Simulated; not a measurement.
# AsNdHf, PBE with spin-orbit coupling: a self-consistent calculation at fixed positions

Program: an electronic-structure code (development build), plane waves with its own PAW datasets. The cell is a known structure type with other elements put in, then strained and with its atoms displaced. It was generated, and needn't be a real material.

## Input

Lengths are in Å, energies in eV and positions fractional. Keys for the starting density, mixing and convergence are left out.

```yaml
crystal:
  lattice:
    - [2.057848, 3.613323, 0.002189]
    - [-2.206699, 3.699262, 0.008927]
    - [-0.010925, 0.010407, 7.029406]
  atoms:
    - { symbol: As, position: [0.256277, 0.316259, 0.238368] }
    - { symbol: Nd, position: [0.240927, 0.3868, 0.665741], spin: 3, spin_axis: [-0.00155, 0.00148, 1.0] }
    - { symbol: Hf, position: [0.036384, 0.947446, 0.997669] }
kpoints:
  mp_grid: { grid: [5, 5, 3], shift: [0.0, 0.5, 0.0] }
magnetization:
  noncollinear: true
  spin_orbit: true
scf:
  occupations: { method: gaussian, width: 0.1536 }
hamiltonian:
  pseudopotentials: { kind: paw_fr }
  xc: pbe
basis:
  ecutwfc: 420
```

## Result

- Free energy: -27933.6863 eV per cell, -9311.2288 eV per atom (its zero depends on the PAW datasets)
- Energy extrapolated to zero smearing: -27933.6513 eV per cell
- Valence electrons: 55
- k-points at the start of the run: 75
- Spin: spinor wavefunctions
- Total spin moment of the cell: about (1.6, 3.9, -0.4) μB

Electrons near each atom are the smooth valence density's integral over a sphere (radii in Å: As 1.40, Nd 1.40, Hf 1.40). The spheres may overlap, only waves up to 11 Å⁻¹ are summed, and the values aren't ionic charges. The spin moments are the program's own, under a smooth weight round each atom that overlaps its neighbours', so an atom can show some of a neighbour's spin and they needn't add up to the total.

| Atom | Electrons | Spin moment (x, y, z), μB |
|---|---|---|
| As 1 | 13.95 | 0.00, -0.01, 0.00 |
| Nd 2 | 11.52 | 1.21, 2.93, -0.33 |
| Hf 3 | 23.65 | 0.07, 0.17, -0.02 |

Long-wave Fourier components of the smooth valence density, as its integral over the cell times exp(-iG·r), in electrons:

| h k l | d, Å | Re | Im |
|---|---|---|---|
| 0 0 1 | 7.029 | 18.8 | -3.22 |
| 0 1 0 | 3.748 | 7.63 | -9.52 |
| 1 1 0 | 3.654 | 3.47 | 12.7 |
| 1 0 0 | 3.618 | 18.8 | -23.6 |
| 0 0 2 | 3.515 | 3.83 | -7.71 |
| 0 1 1 | 3.313 | 14.1 | 7.52 |
| 0 1 -1 | 3.302 | 25.5 | 7.86 |
| 1 1 1 | 3.246 | 19.9 | 4.96 |
| 1 1 -1 | 3.238 | 19.7 | -5.99 |
| 1 0 -1 | 3.219 | 21.6 | -2.25 |
| 1 0 1 | 3.216 | 13.0 | -0.17 |
| 0 1 2 | 2.569 | 15.6 | 19.2 |
| 0 1 -2 | 2.558 | 24.5 | 10.2 |
| 1 1 2 | 2.537 | 28.6 | 0.74 |

This state isn't known to be the ground state. An open f shell has many self-consistent states, and a run often ends in a higher one.
